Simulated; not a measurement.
# Ag4Ca4, a composed functional: a self-consistent calculation at fixed positions

Program: an electronic-structure code (development build), plane waves with its own PAW datasets. The cell is strained, with displaced atoms. It was generated, and needn't be a real material.

## Input

Lengths are in Å, energies in eV and positions fractional. Keys for the starting density, mixing and convergence are left out.

```yaml
crystal:
  lattice:
    - [8.244844, 0.005392, 0.036553]
    - [2.057418, -5.813381, 0.017612]
    - [-0.02083, 0.006864, -4.638736]
  atoms:
    - { symbol: Ag, position: [0.209636, 0.13694, 0.929813] }
    - { symbol: Ag, position: [0.708093, 0.138441, 0.048514] }
    - { symbol: Ag, position: [0.271814, 0.860531, 0.471701] }
    - { symbol: Ag, position: [0.781045, 0.886591, 0.463604] }
    - { symbol: Ca, position: [0.075144, 0.736025, 0.995237] }
    - { symbol: Ca, position: [0.566643, 0.724101, 0.039758] }
    - { symbol: Ca, position: [0.42634, 0.402772, 0.519903] }
    - { symbol: Ca, position: [0.945638, 0.333892, 0.541608] }
kpoints:
  mp_grid: { grid: [3, 3, 4], shift: [0.5, 0.0, 0.0] }
magnetization:
  spin_polarized: false
scf:
  occupations: { method: fermi_dirac, width: 0.0157 }
  lower_state_search: "off"
hamiltonian:
  pseudopotentials: { kind: paw }
  xc: { exchange: r2scan, correlation: pbe }
basis:
  ecutwfc: 500
```

## Result

- Free energy: -37700.9884 eV per cell, -4712.6236 eV per atom (its zero depends on the PAW datasets)
- Energy extrapolated to zero smearing: -37700.9861 eV per cell
- Valence electrons: 116
- k-points at the start of the run: 19
- Spin: not polarised

Electrons near each atom are the smooth valence density's integral over a sphere (radii in Å: Ag 1.40, Ca 1.40). The spheres may overlap, only waves up to 11 Å⁻¹ are summed, and the values aren't ionic charges.

| Atom | Electrons |
|---|---|
| Ag 1 | 18.10 |
| Ag 2 | 18.15 |
| Ag 3 | 18.17 |
| Ag 4 | 18.15 |
| Ca 5 | 8.38 |
| Ca 6 | 8.36 |
| Ca 7 | 8.39 |
| Ca 8 | 8.35 |

Long-wave Fourier components of the smooth valence density, as the integral over the cell of the density times exp(-iG·r), in electrons:

| h k l | d, Å | Re | Im |
|---|---|---|---|
| 1 0 0 | 7.774 | 1.07 | -1.65 |
| 0 1 0 | 5.815 | 32.8 | 2.81 |
| 1 1 0 | 5.644 | 6.38 | 1.05 |
| 0 0 1 | 4.639 | -1.49 | -3.19 |
| 1 -1 0 | 4.054 | 0.63 | 4.42 |
| 1 0 -1 | 3.997 | -13.0 | -3.75 |
| 1 0 1 | 3.970 | 10.5 | 6.42 |
| 2 0 0 | 3.887 | -36.0 | -5.85 |
| 2 1 0 | 3.884 | -44.0 | -6.69 |
| 0 1 -1 | 3.631 | -4.25 | -14.6 |
| 0 1 1 | 3.621 | 13.1 | -22.7 |
| 1 1 -1 | 3.598 | -11.9 | 4.80 |
| 1 1 1 | 3.569 | 5.47 | -6.14 |
| 1 2 0 | 3.080 | -2.71 | 4.01 |

This state isn't known to be the ground state.
